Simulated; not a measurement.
# Mn2O4, PBEsol +U: a self-consistent calculation at fixed positions

Program: an electronic-structure code (development build), plane waves with its own PAW datasets. The cell is a known structure type with other elements put in, at an estimated volume. It was generated, and needn't be a real material.

## Input

Lengths are in Å, energies in eV and positions fractional. Keys for the starting density, mixing and convergence are left out.

```yaml
crystal:
  lattice:
    - [4.4045995, 0.0, 0.0]
    - [0.0, 4.4045995, 0.0]
    - [0.0, 0.0, 2.89537087]
  atoms:
    - { symbol: Mn, position: [0.0, 0.0, 0.0], spin: 3.0 }
    - { symbol: Mn, position: [0.5, 0.5, 0.5], spin: 3.0 }
    - { symbol: O, position: [0.304, 0.304, 0.0] }
    - { symbol: O, position: [0.696, 0.696, 0.0] }
    - { symbol: O, position: [0.804, 0.196, 0.5] }
    - { symbol: O, position: [0.196, 0.804, 0.5] }
kpoints:
  mp_grid: { grid: [4, 4, 6], shift: [0.0, 0.0, 0.5] }
magnetization:
  spin_polarized: true
scf:
  occupations: { method: fermi_dirac }
  lower_state_search: full
hamiltonian:
  pseudopotentials: { kind: paw }
  xc: pbesol
  hubbard:
    projectors: all-electron-ortho-atomic
    sites: [{ species: Mn, l: d, u_eff: 3.22 }]
basis:
  ecutwfc: 420
```

## Result

- Free energy: -9976.5700 eV per cell, -1662.7617 eV per atom (its zero depends on the PAW datasets)
- Energy extrapolated to zero smearing: -9976.5658 eV per cell
- Valence electrons: 54
- k-points at the start of the run: 48 (the crystal's symmetry wasn't imposed)
- Spin: collinear
- Total spin moment of the cell: about 0.0 μB

Electrons near each atom are the smooth valence density's integral over a sphere (radii in Å: Mn 1.40, O 0.95). The spheres may overlap, only waves up to 11 Å⁻¹ are summed, and the values aren't ionic charges. The spin moments are the program's own, from other spheres that don't overlap.

| Atom | Electrons | Spin moment, μB |
|---|---|---|
| Mn 1 | 15.83 | -2.52 |
| Mn 2 | 15.83 | 2.52 |
| O 3 | 5.72 | 0.01 |
| O 4 | 5.72 | 0.01 |
| O 5 | 5.72 | -0.01 |
| O 6 | 5.72 | -0.01 |

Long-wave Fourier components of the smooth valence density, as its integral over the cell times exp(-iG·r), in electrons:

| h k l | d, Å | Re | Im |
|---|---|---|---|
| 1 1 0 | 3.115 | 22.6 | 0.00 |
| 1 -1 0 | 3.115 | 22.6 | 0.00 |
| 0 1 1 | 2.419 | 12.6 | 0.00 |
| 0 1 -1 | 2.419 | 12.6 | 0.00 |
| 1 0 1 | 2.419 | 12.6 | 0.00 |
| 1 0 -1 | 2.419 | 12.6 | 0.00 |
| 0 2 0 | 2.202 | 5.79 | 0.00 |
| 2 0 0 | 2.202 | 5.79 | 0.00 |
| 1 1 1 | 2.121 | -11.6 | 0.00 |
| 1 1 -1 | 2.121 | -11.6 | 0.00 |
| 1 -1 1 | 2.121 | 11.6 | 0.00 |
| 1 -1 -1 | 2.121 | 11.6 | 0.00 |
| 1 2 0 | 1.970 | 6.99 | 0.00 |
| 1 -2 0 | 1.970 | -6.99 | 0.00 |

This state isn't known to be the ground state.
